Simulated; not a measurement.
# MoSe, PBE: a self-consistent calculation at fixed positions

Program: an electronic-structure code (development build), plane waves with its own PAW datasets. The cell is a known structure type with other elements put in, at an estimated volume. It was generated, and needn't be a real material.

## Input

Lengths are in Å, energies in eV and positions fractional. Keys for the starting density, mixing and convergence are left out.

```yaml
crystal:
  lattice:
    - [0.0, 2.954001, 2.954001]
    - [2.954001, 0.0, 2.954001]
    - [2.954001, 2.954001, 0.0]
  atoms:
    - { symbol: Mo, position: [0.0, 0.0, 0.0] }
    - { symbol: Se, position: [0.25, 0.25, 0.25] }
kpoints:
  mp_grid: { grid: [5, 5, 5], shift: [0.0, 0.0, 0.0] }
magnetization:
  spin_polarized: false
scf:
  occupations: { method: fermi_dirac, width: 0.0723 }
  lower_state_search: "off"
hamiltonian:
  pseudopotentials: { kind: paw }
  xc: pbe
basis:
  ecutwfc: 420
```

## Result

- Free energy: -10423.9359 eV per cell, -5211.9680 eV per atom (its zero depends on the PAW datasets)
- Energy extrapolated to zero smearing: -10423.9076 eV per cell
- Valence electrons: 30
- k-points at the start of the run: 10
- Spin: not polarised

Electrons near each atom are the smooth valence density's integral over a sphere (radii in Å: Mo 1.40, Se 1.40). The spheres may overlap, only waves up to 11 Å⁻¹ are summed, and the values aren't ionic charges.

| Atom | Electrons |
|---|---|
| Mo 1 | 12.54 |
| Se 2 | 15.20 |

Long-wave Fourier components of the smooth valence density, as its integral over the cell times exp(-iG·r), in electrons:

| h k l | d, Å | Re | Im |
|---|---|---|---|
| 0 0 1 | 3.411 | 8.65 | -11.7 |
| 0 1 0 | 3.411 | 8.65 | -11.7 |
| 1 0 0 | 3.411 | 8.65 | -11.7 |
| 1 1 1 | 3.411 | 8.65 | 11.7 |
| 0 1 1 | 2.954 | -3.13 | 0.00 |
| 1 0 1 | 2.954 | -3.13 | 0.00 |
| 1 1 0 | 2.954 | -3.13 | 0.00 |
| 1 2 1 | 2.089 | 12.9 | 0.00 |
| 2 1 1 | 2.089 | 12.9 | 0.00 |
| 0 1 -1 | 2.089 | 12.9 | 0.00 |
| 1 0 -1 | 2.089 | 12.9 | 0.00 |
| 1 1 2 | 2.089 | 12.9 | 0.00 |
| 1 -1 0 | 2.089 | 12.9 | 0.00 |
| 1 2 2 | 1.781 | 3.49 | -6.81 |

This state isn't known to be the ground state.
